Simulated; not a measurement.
# Dy4Ge4Al2, PBE: a self-consistent calculation at fixed positions

Program: an electronic-structure code (development build), plane waves with its own PAW datasets. The cell is a slab in vacuum. It was generated, and needn't be a real material.

## Input

Lengths are in Å, energies in eV and positions fractional. Keys for the starting density, mixing and convergence are left out.

```yaml
crystal:
  lattice:
    - [8.04471, 0.0, 0.0]
    - [0.147694, -6.643196, 0.0]
    - [0.0, 0.0, 20.25575591]
  atoms:
    - { symbol: Dy, position: [0.767429, 0.166234, 0.45783449] }
    - { symbol: Dy, position: [0.380668, 0.313563, 0.53862937] }
    - { symbol: Dy, position: [0.509312, 0.856149, 0.5200886] }
    - { symbol: Dy, position: [0.872365, 0.678505, 0.42247041] }
    - { symbol: Ge, position: [0.217952, 0.634896, 0.46107044] }
    - { symbol: Ge, position: [0.860634, 0.877469, 0.54683494] }
    - { symbol: Ge, position: [0.026067, 0.396154, 0.50936685] }
    - { symbol: Ge, position: [0.393392, 0.121907, 0.41963381] }
    - { symbol: Al, position: [0.140185, 0.016147, 0.48798813] }
    - { symbol: Al, position: [0.756455, 0.50219, 0.58036619] }
kpoints:
  mp_grid: { grid: [3, 3, 1], shift: [0.5, 0.5, 0.0] }
magnetization:
  spin_polarized: false
scf:
  occupations: { method: fermi_dirac }
  lower_state_search: "off"
hamiltonian:
  pseudopotentials: { kind: paw }
  xc: pbe
efield:
  axis: 3
  dipole_correction: true
  amplitude: -0.07
basis:
  ecutwfc: 420
```

## Result

- Free energy: -60659.4859 eV per cell, -6065.9486 eV per atom (its zero depends on the PAW datasets)
- Energy extrapolated to zero smearing: -60657.9547 eV per cell
- Valence electrons: 142
- k-points at the start of the run: 5
- Spin: not polarised

Electrons near each atom are the smooth valence density's integral over a sphere (radii in Å: Dy 1.40, Ge 1.40, Al 1.40). The spheres may overlap, only waves up to 11 Å⁻¹ are summed, and the values aren't ionic charges.

| Atom | Electrons |
|---|---|
| Dy 1 | 18.00 |
| Dy 2 | 17.98 |
| Dy 3 | 17.96 |
| Dy 4 | 17.95 |
| Ge 5 | 12.94 |
| Ge 6 | 12.92 |
| Ge 7 | 13.08 |
| Ge 8 | 12.85 |
| Al 9 | 2.08 |
| Al 10 | 1.80 |

Long-wave Fourier components of the smooth valence density, as the integral over the cell of the density times exp(-iG·r), in electrons:

| h k l | d, Å | Re | Im |
|---|---|---|---|
| 0 0 1 | 20.256 | -133 | -11.2 |
| 0 0 2 | 10.128 | 110 | 18.5 |
| 1 0 0 | 8.043 | -1.71 | 7.38 |
| 1 0 1 | 7.475 | 4.11 | -10.4 |
| 1 0 -1 | 7.475 | -0.42 | -1.99 |
| 0 0 3 | 6.752 | -78.1 | -19.7 |
| 0 1 0 | 6.643 | 5.22 | -0.14 |
| 0 1 1 | 6.312 | -3.40 | 0.04 |
| 0 1 -1 | 6.312 | -6.17 | 1.19 |
| 1 0 2 | 6.298 | -6.70 | 11.1 |
| 1 0 -2 | 6.298 | 2.21 | -4.94 |
| 0 1 2 | 5.555 | 1.27 | -1.37 |
| 0 1 -2 | 5.555 | 5.82 | -2.35 |
| 1 1 0 | 5.179 | -32.8 | 29.3 |

This state isn't known to be the ground state. Spin polarisation was switched off, and a magnetic state may lie much lower.
